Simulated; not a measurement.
# Yb2B2O6F6CoSn, PBE: a self-consistent calculation at fixed positions

Program: an electronic-structure code (development build), plane waves with its own PAW datasets. The cell is a stack of two films. It was generated, and needn't be a real material.

## Input

Lengths are in Å, energies in eV and positions fractional. Keys for the starting density, mixing and convergence are left out.

```yaml
crystal:
  lattice:
    - [5.563532, -0.043319, 0.00827]
    - [-2.282012, 4.718533, -0.039542]
    - [0.013176, -0.069685, 9.353288]
  atoms:
    - { symbol: Yb, position: [0.234913, 0.341826, 0.311708] }
    - { symbol: Yb, position: [0.844878, 0.643149, 0.081645] }
    - { symbol: B, position: [0.937383, 0.702126, 0.421621] }
    - { symbol: B, position: [0.576072, 0.02483, 0.175672] }
    - { symbol: O, position: [0.923625, 0.957921, 0.421873] }
    - { symbol: O, position: [0.119365, 0.161486, 0.064752] }
    - { symbol: O, position: [0.987221, 0.608243, 0.295749] }
    - { symbol: O, position: [0.557685, 0.752088, 0.194467] }
    - { symbol: O, position: [0.589079, 0.177755, 0.046321] }
    - { symbol: O, position: [0.465487, 0.099424, 0.307362] }
    - { symbol: F, position: [0.152509, 0.825489, 0.850004] }
    - { symbol: F, position: [0.633965, 0.942638, 0.691256] }
    - { symbol: F, position: [0.158928, 0.994487, 0.587915] }
    - { symbol: F, position: [0.567498, 0.257341, 0.930236] }
    - { symbol: F, position: [0.785515, 0.424485, 0.640549] }
    - { symbol: F, position: [0.238147, 0.394458, 0.767834] }
    - { symbol: Co, position: [0.896448, 0.036081, 0.910962] }
    - { symbol: Sn, position: [0.194046, 0.695149, 0.66659] }
kpoints:
  mp_grid: { grid: [4, 4, 2], shift: [0.5, 0.5, 0.0] }
magnetization:
  spin_polarized: false
scf:
  occupations: { method: fermi_dirac }
  lower_state_search: "off"
hamiltonian:
  pseudopotentials: { kind: paw }
  xc: pbe
basis:
  ecutwfc: 420
```

## Result

- Free energy: -47299.8255 eV per cell, -2627.7681 eV per atom (its zero depends on the PAW datasets)
- Energy extrapolated to zero smearing: -47299.4711 eV per cell
- Valence electrons: 163
- k-points at the start of the run: 16
- Spin: not polarised

Electrons near each atom are the smooth valence density's integral over a sphere (radii in Å: Yb 1.40, B 1.15, O 0.95, F 0.96, Co 1.39, Sn 1.40). The spheres may overlap, only waves up to 11 Å⁻¹ are summed, and the values aren't ionic charges.

| Atom | Electrons |
|---|---|
| Yb 1 | 22.03 |
| Yb 2 | 22.24 |
| B 3 | 4.32 |
| B 4 | 4.42 |
| O 5 | 5.78 |
| O 6 | 5.58 |
| O 7 | 5.88 |
| O 8 | 5.85 |
| O 9 | 6.45 |
| O 10 | 5.72 |
| F 11 | 6.78 |
| F 12 | 6.62 |
| F 13 | 6.78 |
| F 14 | 7.17 |
| F 15 | 6.62 |
| F 16 | 6.69 |
| Co 17 | 16.49 |
| Sn 18 | 12.93 |

Long-wave Fourier components of the smooth valence density, as its integral over the cell times exp(-iG·r), in electrons:

| h k l | d, Å | Re | Im |
|---|---|---|---|
| 0 0 1 | 9.352 | 19.6 | -8.83 |
| 1 0 0 | 4.990 | 27.3 | -3.32 |
| 0 1 0 | 4.700 | 3.98 | -0.02 |
| 0 0 2 | 4.676 | -12.0 | -2.45 |
| 1 -1 0 | 4.578 | 14.3 | -9.93 |
| 1 0 -1 | 4.410 | 4.09 | 24.1 |
| 1 0 1 | 4.395 | 2.76 | 33.3 |
| 0 1 -1 | 4.225 | 13.6 | -15.2 |
| 0 1 1 | 4.174 | -3.72 | 16.7 |
| 1 -1 1 | 4.130 | 4.16 | -29.9 |
| 1 -1 -1 | 4.094 | 11.2 | 10.6 |
| 1 0 -2 | 3.419 | -4.80 | 24.9 |
| 1 0 2 | 3.405 | 29.8 | 35.1 |
| 0 1 -2 | 3.340 | -9.86 | -13.5 |

This state isn't known to be the ground state.
